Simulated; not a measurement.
# PbLi3, r2SCAN: a self-consistent calculation at fixed positions

Program: an electronic-structure code (development build), plane waves with its own PAW datasets. The cell is a slab in vacuum. It was generated, and needn't be a real material.

## Input

Lengths are in Å, energies in eV and positions fractional. Keys for the starting density, mixing and convergence are left out.

```yaml
crystal:
  lattice:
    - [4.57007, 0.0, 0.0]
    - [0.030433, -6.431589, 0.0]
    - [0.0, 0.0, 14.131034]
  atoms:
    - { symbol: Pb, position: [0.247141, 0.244859, 0.082381] }
    - { symbol: Li, position: [0.247158, 0.759, 0.074438] }
    - { symbol: Li, position: [0.765808, 0.496127, 0.077032] }
    - { symbol: Li, position: [0.764814, 0.999814, 0.079281] }
kpoints:
  mp_grid: { grid: [4, 3, 1], shift: [0.0, 0.5, 0.0] }
magnetization:
  spin_polarized: false
scf:
  occupations: { method: fermi_dirac, width: 0.0249 }
  lower_state_search: "off"
hamiltonian:
  pseudopotentials: { kind: paw }
  xc: r2scan
basis:
  ecutwfc: 500
```

## Result

- Free energy: -12534.7714 eV per cell, -3133.6929 eV per atom (its zero depends on the PAW datasets)
- Energy extrapolated to zero smearing: -12534.7663 eV per cell
- Valence electrons: 23
- k-points at the start of the run: 7
- Spin: not polarised

Electrons near each atom are the smooth valence density's integral over a sphere (radii in Å: Pb 1.40, Li 1.40). The spheres may overlap, only waves up to 11 Å⁻¹ are summed, and the values aren't ionic charges.

| Atom | Electrons |
|---|---|
| Pb 1 | 12.04 |
| Li 2 | 2.41 |
| Li 3 | 2.53 |
| Li 4 | 2.56 |

Long-wave Fourier components of the smooth valence density, as its integral over the cell times exp(-iG·r), in electrons:

| h k l | d, Å | Re | Im |
|---|---|---|---|
| 0 0 1 | 14.131 | 19.4 | -10.7 |
| 0 0 2 | 7.066 | 10.7 | -16.9 |
| 0 1 0 | 6.432 | 0.55 | -9.76 |
| 0 1 1 | 5.854 | -4.33 | -8.41 |
| 0 1 -1 | 5.854 | 5.22 | -7.85 |
| 0 1 2 | 4.756 | -7.26 | -4.60 |
| 0 1 -2 | 4.756 | 7.67 | -3.72 |
| 0 0 3 | 4.710 | 1.02 | -17.3 |
| 1 0 0 | 4.570 | 0.66 | -8.22 |
| 1 0 1 | 4.348 | -3.38 | -7.22 |
| 1 0 -1 | 4.348 | 4.51 | -6.62 |
| 1 0 2 | 3.837 | -5.94 | -4.21 |
| 1 0 -2 | 3.837 | 6.60 | -3.20 |
| 0 1 3 | 3.800 | -7.39 | -0.24 |

This state isn't known to be the ground state.
